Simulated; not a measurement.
# F2Cu2Fe2Se2, PBE +U: a self-consistent calculation at fixed positions

Program: an electronic-structure code (development build), plane waves with its own PAW datasets. The cell is a known structure type with other elements put in, then strained and with its atoms displaced. It was generated, and needn't be a real material.

## Input

Lengths are in Å, energies in eV and positions fractional. Keys for the starting density, mixing and convergence are left out.

```yaml
crystal:
  lattice:
    - [3.739821, -0.065595, 0.01066]
    - [-0.065595, 3.68797, 0.055181]
    - [0.023151, 0.11984, 8.09096]
  atoms:
    - { symbol: F, position: [0.763837, 0.158603, 0.011897] }
    - { symbol: F, position: [0.29474, 0.783587, 0.00251] }
    - { symbol: Cu, position: [0.708894, 0.256743, 0.476115], spin: 1.0 }
    - { symbol: Cu, position: [0.249996, 0.662323, 0.480714], spin: -1.0 }
    - { symbol: Fe, position: [0.185542, 0.2215, 0.138499], spin: 4.0 }
    - { symbol: Fe, position: [0.781755, 0.711511, 0.842116], spin: -4.0 }
    - { symbol: Se, position: [0.2613, 0.242723, 0.669464] }
    - { symbol: Se, position: [0.725141, 0.698006, 0.312582] }
kpoints:
  mp_grid: { grid: [5, 5, 3], shift: [0.5, 0.0, 0.0] }
magnetization:
  spin_polarized: true
scf:
  occupations: { method: fermi_dirac }
hamiltonian:
  pseudopotentials: { kind: paw }
  xc: pbe
  hubbard:
    projectors: all-electron-ortho-atomic
    sites: [{ species: Fe, l: d, u_eff: 2.19 }]
basis:
  ecutwfc: 420
```

## Result

- Free energy: -34761.8940 eV per cell, -4345.2367 eV per atom (its zero depends on the PAW datasets)
- Energy extrapolated to zero smearing: -34761.8709 eV per cell
- Valence electrons: 116
- k-points at the start of the run: 38
- Spin: collinear
- Total spin moment of the cell: about 0.1 μB

Electrons near each atom are the smooth valence density's integral over a sphere (radii in Å: F 0.96, Cu 1.40, Fe 1.40, Se 1.40). The spheres may overlap, only waves up to 11 Å⁻¹ are summed, and the values aren't ionic charges. The spin moments are the program's own, from other spheres that don't overlap.

| Atom | Electrons | Spin moment, μB |
|---|---|---|
| F 1 | 6.75 | 0.04 |
| F 2 | 6.72 | 0.02 |
| Cu 3 | 19.30 | 0.00 |
| Cu 4 | 19.25 | -0.01 |
| Fe 5 | 15.21 | 3.16 |
| Fe 6 | 14.83 | -3.28 |
| Se 7 | 15.39 | -0.04 |
| Se 8 | 15.62 | 0.03 |

Long-wave Fourier components of the smooth valence density, as its integral over the cell times exp(-iG·r), in electrons:

| h k l | d, Å | Re | Im |
|---|---|---|---|
| 0 0 1 | 8.088 | -17.7 | -5.17 |
| 0 0 2 | 4.044 | 20.2 | 4.93 |
| 1 0 0 | 3.738 | -0.52 | 0.34 |
| 0 1 0 | 3.685 | -8.62 | -2.27 |
| 1 0 1 | 3.402 | 11.6 | 1.18 |
| 0 1 1 | 3.392 | 14.7 | 3.92 |
| 1 0 -1 | 3.385 | 4.91 | 1.41 |
| 0 1 -1 | 3.316 | 13.2 | 2.46 |
| 0 1 2 | 2.765 | -35.8 | -14.3 |
| 1 0 2 | 2.754 | -39.8 | -8.69 |
| 1 0 -2 | 2.736 | 30.6 | -1.03 |
| 0 0 3 | 2.696 | -15.3 | -12.7 |
| 0 1 -2 | 2.684 | 33.0 | 4.42 |
| 1 -1 0 | 2.672 | 5.88 | 1.58 |

This state isn't known to be the ground state.
